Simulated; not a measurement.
# N8Si4C2, a composed functional: a self-consistent calculation at fixed positions

Program: an electronic-structure code (development build), plane waves with its own PAW datasets. The cell is disordered. It was generated, and needn't be a real material.

## Input

Lengths are in Å, energies in eV and positions fractional. Keys for the starting density, mixing and convergence are left out.

```yaml
crystal:
  lattice:
    - [4.663209, 0.152115, -0.040125]
    - [-0.030994, 6.537418, -0.285265]
    - [0.072183, 0.02937, 6.428249]
  atoms:
    - { symbol: "N", position: [0.39093, 0.063609, 0.140644] }
    - { symbol: "N", position: [0.480782, 0.63993, 0.226293] }
    - { symbol: "N", position: [0.989719, 0.654059, 0.534538] }
    - { symbol: "N", position: [0.820166, 0.964142, 0.463753] }
    - { symbol: Si, position: [0.664832, 0.333348, 0.420114] }
    - { symbol: Si, position: [0.087159, 0.399704, 0.116219] }
    - { symbol: Si, position: [0.577014, 0.356637, 0.856948] }
    - { symbol: Si, position: [0.996049, 0.035991, 0.872298] }
    - { symbol: C, position: [0.496451, 0.985556, 0.722189] }
    - { symbol: C, position: [0.171631, 0.214681, 0.53846] }
    - { symbol: "N", position: [0.813203, 0.689313, 0.950183] }
    - { symbol: "N", position: [0.342108, 0.71907, 0.907523] }
    - { symbol: "N", position: [0.076892, 0.82414, 0.204057] }
    - { symbol: "N", position: [0.462052, 0.670139, 0.572102] }
kpoints:
  mp_grid: { grid: [4, 3, 3], shift: [0.0, 0.5, 0.0] }
magnetization:
  spin_polarized: false
scf:
  occupations: { method: fermi_dirac }
  lower_state_search: "off"
hamiltonian:
  pseudopotentials: { kind: paw }
  xc: { exchange: pbe, correlation: lyp }
basis:
  ecutwfc: 420
```

## Result

- Free energy: -6080.3010 eV per cell, -434.3072 eV per atom (its zero depends on the PAW datasets)
- Energy extrapolated to zero smearing: -6080.1405 eV per cell
- Valence electrons: 64
- k-points at the start of the run: 19
- Spin: not polarised

Electrons near each atom are the smooth valence density's integral over a sphere (radii in Å: N 1.02, Si 1.40, C 1.06). The spheres may overlap, only waves up to 11 Å⁻¹ are summed, and the values aren't ionic charges.

| Atom | Electrons |
|---|---|
| N 1 | 4.23 |
| N 2 | 4.21 |
| N 3 | 4.14 |
| N 4 | 4.19 |
| Si 5 | 2.71 |
| Si 6 | 2.74 |
| Si 7 | 2.75 |
| Si 8 | 2.71 |
| C 9 | 3.07 |
| C 10 | 3.06 |
| N 11 | 4.25 |
| N 12 | 4.22 |
| N 13 | 4.14 |
| N 14 | 4.19 |

Long-wave Fourier components of the smooth valence density, as the integral over the cell of the density times exp(-iG·r), in electrons:

| h k l | d, Å | Re | Im |
|---|---|---|---|
| 0 1 0 | 6.536 | 1.93 | 13.0 |
| 0 0 1 | 6.424 | -0.57 | -1.29 |
| 0 1 -1 | 4.674 | -0.63 | 2.25 |
| 1 0 0 | 4.664 | -3.13 | -2.62 |
| 0 1 1 | 4.494 | -0.04 | 1.97 |
| 1 1 0 | 3.848 | 1.07 | -0.89 |
| 1 0 1 | 3.781 | -4.69 | -4.92 |
| 1 0 -1 | 3.767 | -0.53 | -1.36 |
| 1 -1 0 | 3.747 | 1.87 | -0.72 |
| 1 1 -1 | 3.331 | -1.74 | -1.23 |
| 1 -1 1 | 3.273 | -5.24 | -6.77 |
| 1 1 1 | 3.273 | 0.40 | -5.71 |
| 0 2 0 | 3.268 | -5.19 | -9.27 |
| 0 0 2 | 3.212 | 5.88 | -3.48 |

This state isn't known to be the ground state.
